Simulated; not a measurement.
# CrCa3O, PBE0: a self-consistent calculation at fixed positions

Program: an electronic-structure code (development build), plane waves with its own PAW datasets. The cell is a known structure type with other elements put in, at an estimated volume. It was generated, and needn't be a real material.

## Input

Lengths are in Å, energies in eV and positions fractional. Keys for the starting density, mixing and convergence are left out.

```yaml
crystal:
  lattice:
    - [4.640293, 0.0, 0.0]
    - [0.0, 4.640293, 0.0]
    - [0.0, 0.0, 4.640293]
  atoms:
    - { symbol: Cr, position: [0.5, 0.5, 0.5], spin: 3.0 }
    - { symbol: Ca, position: [0.5, 0.0, 0.0] }
    - { symbol: Ca, position: [0.0, 0.5, 0.0] }
    - { symbol: Ca, position: [0.0, 0.0, 0.5] }
    - { symbol: O, position: [0.0, 0.0, 0.0] }
kpoints:
  mp_grid: { grid: [2, 2, 2], shift: [0, 0, 0] }
magnetization:
  spin_polarized: true
scf:
  occupations: { method: fermi_dirac }
hamiltonian:
  pseudopotentials: { kind: paw }
  xc: pbe0
basis:
  ecutwfc: 420
```

## Result

The hybrid ran on the mesh above. Its free energy and density were then corrected to a 4×4×4 mesh, by adding the change that a PBE run showed between the two meshes.

- Free energy: -9399.9664 eV per cell, -1879.9933 eV per atom (its zero depends on the PAW datasets)
- Valence electrons: 50
- k-points at the start of the run: 4
- Spin: collinear
- Total spin moment of the cell: about 5.0 μB

Electrons near each atom are the smooth valence density's integral over a sphere (radii in Å: Cr 1.40, Ca 1.40, O 0.95). The spheres may overlap, only waves up to 11 Å⁻¹ are summed, and the values aren't ionic charges. The spin moments are the program's own, from other spheres that don't overlap.

| Atom | Electrons | Spin moment, μB |
|---|---|---|
| Cr 1 | 12.99 | 4.41 |
| Ca 2 | 8.60 | 0.01 |
| Ca 3 | 8.60 | 0.01 |
| Ca 4 | 8.60 | 0.01 |
| O 5 | 5.76 | 0.01 |

Long-wave Fourier components of the smooth valence density, as its integral over the cell times exp(-iG·r), in electrons:

| h k l | d, Å | Re | Im |
|---|---|---|---|
| 0 0 1 | 4.640 | 1.13 | 0.00 |
| 0 1 0 | 4.640 | 1.13 | 0.00 |
| 1 0 0 | 4.640 | 1.13 | 0.00 |
| 0 1 1 | 3.281 | 8.69 | 0.00 |
| 0 1 -1 | 3.281 | 8.69 | 0.00 |
| 1 0 1 | 3.281 | 8.69 | 0.00 |
| 1 0 -1 | 3.281 | 8.69 | 0.00 |
| 1 1 0 | 3.281 | 8.69 | 0.00 |
| 1 -1 0 | 3.281 | 8.69 | 0.00 |
| 1 1 1 | 2.679 | -19.5 | 0.00 |
| 1 1 -1 | 2.679 | -19.5 | 0.00 |
| 1 -1 1 | 2.679 | -19.5 | 0.00 |
| 1 -1 -1 | 2.679 | -19.5 | 0.00 |
| 0 0 2 | 2.320 | 24.8 | 0.00 |

This state isn't known to be the ground state. A hybrid can settle in a wrong state on a partly filled d or f shell, so these values are doubtful.
